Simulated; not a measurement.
# Tl4AsSnS4, a composed functional: a self-consistent calculation at fixed positions

Program: an electronic-structure code (development build), plane waves with its own PAW datasets. The cell is a crystal's, with a point defect. It was generated, and needn't be a real material.

## Input

Lengths are in Å, energies in eV and positions fractional. Keys for the starting density, mixing and convergence are left out.

```yaml
crystal:
  lattice:
    - [0.011671, 3.985319, -0.022756]
    - [5.438115, -1.976815, 0.016741]
    - [-0.053202, 2.057452, -11.371336]
  atoms:
    - { symbol: Tl, position: [0.976466, 0.785469, 0.82009] }
    - { symbol: Tl, position: [0.088539, 0.324799, 0.197605] }
    - { symbol: Tl, position: [0.914663, 0.234815, 0.615922] }
    - { symbol: Tl, position: [0.15611, 0.72869, 0.403341] }
    - { symbol: As, position: [0.469218, 0.778617, 0.965289] }
    - { symbol: Sn, position: [0.616684, 0.28631, 0.010081] }
    - { symbol: S, position: [0.257718, 0.185833, 0.759455] }
    - { symbol: S, position: [0.814286, 0.796406, 0.267922] }
    - { symbol: S, position: [0.543371, 0.790096, 0.59937] }
    - { symbol: S, position: [0.481861, 0.308345, 0.402698] }
kpoints:
  mp_grid: { grid: [5, 4, 2], shift: [0.0, 0.0, 0.5] }
magnetization:
  spin_polarized: false
scf:
  occupations: { method: fermi_dirac }
  lower_state_search: "off"
hamiltonian:
  pseudopotentials: { kind: paw }
  xc:
    exchange: { pbe: { weight: 1.0, kappa: 0.995, mu: 0.2413 } }
    correlation: pbesol
basis:
  ecutwfc: 420
```

## Result

- Free energy: -60581.3668 eV per cell, -6058.1367 eV per atom (its zero depends on the PAW datasets)
- Energy extrapolated to zero smearing: -60581.2888 eV per cell
- Valence electrons: 105
- k-points at the start of the run: 20
- Spin: not polarised

Electrons near each atom are the smooth valence density's integral over a sphere (radii in Å: Tl 1.40, As 1.40, Sn 1.40, S 1.32). The spheres may overlap, only waves up to 11 Å⁻¹ are summed, and the values aren't ionic charges.

| Atom | Electrons |
|---|---|
| Tl 1 | 11.53 |
| Tl 2 | 11.26 |
| Tl 3 | 11.32 |
| Tl 4 | 11.25 |
| As 5 | 14.08 |
| Sn 6 | 12.10 |
| S 7 | 5.47 |
| S 8 | 5.28 |
| S 9 | 5.20 |
| S 10 | 5.12 |

Long-wave Fourier components of the smooth valence density, as its integral over the cell times exp(-iG·r), in electrons:

| h k l | d, Å | Re | Im |
|---|---|---|---|
| 0 0 1 | 11.359 | 7.79 | 3.01 |
| 0 0 2 | 5.680 | 7.02 | 6.81 |
| 0 1 0 | 5.444 | -0.41 | 2.90 |
| 0 1 -1 | 4.921 | 4.86 | -9.01 |
| 0 1 1 | 4.897 | -5.03 | 11.6 |
| 0 1 -2 | 3.942 | 26.3 | 2.11 |
| 0 1 2 | 3.918 | -29.1 | 5.03 |
| 0 0 3 | 3.786 | 12.7 | 6.27 |
| 1 0 1 | 3.704 | -20.9 | 4.10 |
| 1 0 0 | 3.694 | 3.17 | -1.40 |
| 1 -1 1 | 3.693 | 2.29 | 0.58 |
| 1 -1 0 | 3.678 | -7.53 | 5.18 |
| 1 0 2 | 3.372 | -18.0 | 1.05 |
| 1 -1 2 | 3.367 | 2.59 | 1.05 |

This state isn't known to be the ground state.
